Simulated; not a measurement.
# N2HEu2, PBE: a self-consistent calculation at fixed positions

Program: an electronic-structure code (development build), plane waves with its own PAW datasets. The cell is a known structure type with other elements put in, then strained and with its atoms displaced. It was generated, and needn't be a real material.

## Input

Lengths are in Å, energies in eV and positions fractional. Keys for the starting density, mixing and convergence are left out.

```yaml
crystal:
  lattice:
    - [-0.031318, 4.511076, -0.005266]
    - [4.486243, -0.031318, -0.024317]
    - [2.256047, 2.246069, -5.296091]
  atoms:
    - { symbol: "N", position: [0.118242, 0.141886, 0.752723] }
    - { symbol: "N", position: [0.839724, 0.837289, 0.29388] }
    - { symbol: H, position: [0.976311, 0.978668, 0.003145] }
    - { symbol: Eu, position: [0.735047, 0.218552, 0.506369] }
    - { symbol: Eu, position: [0.227678, 0.724638, 0.496052] }
kpoints:
  mp_grid: { grid: [4, 5, 4], shift: [0.5, 0.5, 0.0] }
magnetization:
  spin_polarized: false
scf:
  occupations: { method: fermi_dirac }
  lower_state_search: "off"
hamiltonian:
  pseudopotentials: { kind: paw }
  xc: pbe
basis:
  ecutwfc: 420
```

## Result

- Free energy: -18305.0328 eV per cell, -3661.0066 eV per atom (its zero depends on the PAW datasets)
- Energy extrapolated to zero smearing: -18304.3162 eV per cell
- Valence electrons: 45
- k-points at the start of the run: 40
- Spin: not polarised

Electrons near each atom are the smooth valence density's integral over a sphere (radii in Å: N 1.02, H 0.66, Eu 1.40). The spheres may overlap, only waves up to 11 Å⁻¹ are summed, and the values aren't ionic charges.

| Atom | Electrons |
|---|---|
| N 1 | 4.70 |
| N 2 | 4.70 |
| H 3 | 0.60 |
| Eu 4 | 14.83 |
| Eu 5 | 14.85 |

Long-wave Fourier components of the smooth valence density, as its integral over the cell times exp(-iG·r), in electrons:

| h k l | d, Å | Re | Im |
|---|---|---|---|
| 0 0 1 | 5.281 | -27.7 | 0.38 |
| 1 0 1 | 4.152 | 5.25 | -0.17 |
| 0 1 1 | 4.145 | 7.39 | -0.44 |
| 1 0 0 | 4.145 | 6.78 | 0.90 |
| 0 1 0 | 4.113 | 6.10 | 0.48 |
| 1 -1 0 | 3.203 | -12.4 | 1.73 |
| 1 1 1 | 3.159 | -11.5 | -5.16 |
| 0 1 2 | 2.784 | -5.27 | 1.10 |
| 1 0 2 | 2.779 | -3.24 | 1.10 |
| 1 0 -1 | 2.772 | -4.73 | -1.42 |
| 0 1 -1 | 2.755 | -6.15 | -1.28 |
| 1 -1 -1 | 2.746 | 17.9 | -1.01 |
| 1 -1 1 | 2.731 | 16.7 | -1.12 |
| 1 1 2 | 2.722 | 17.3 | 4.98 |

This state isn't known to be the ground state.
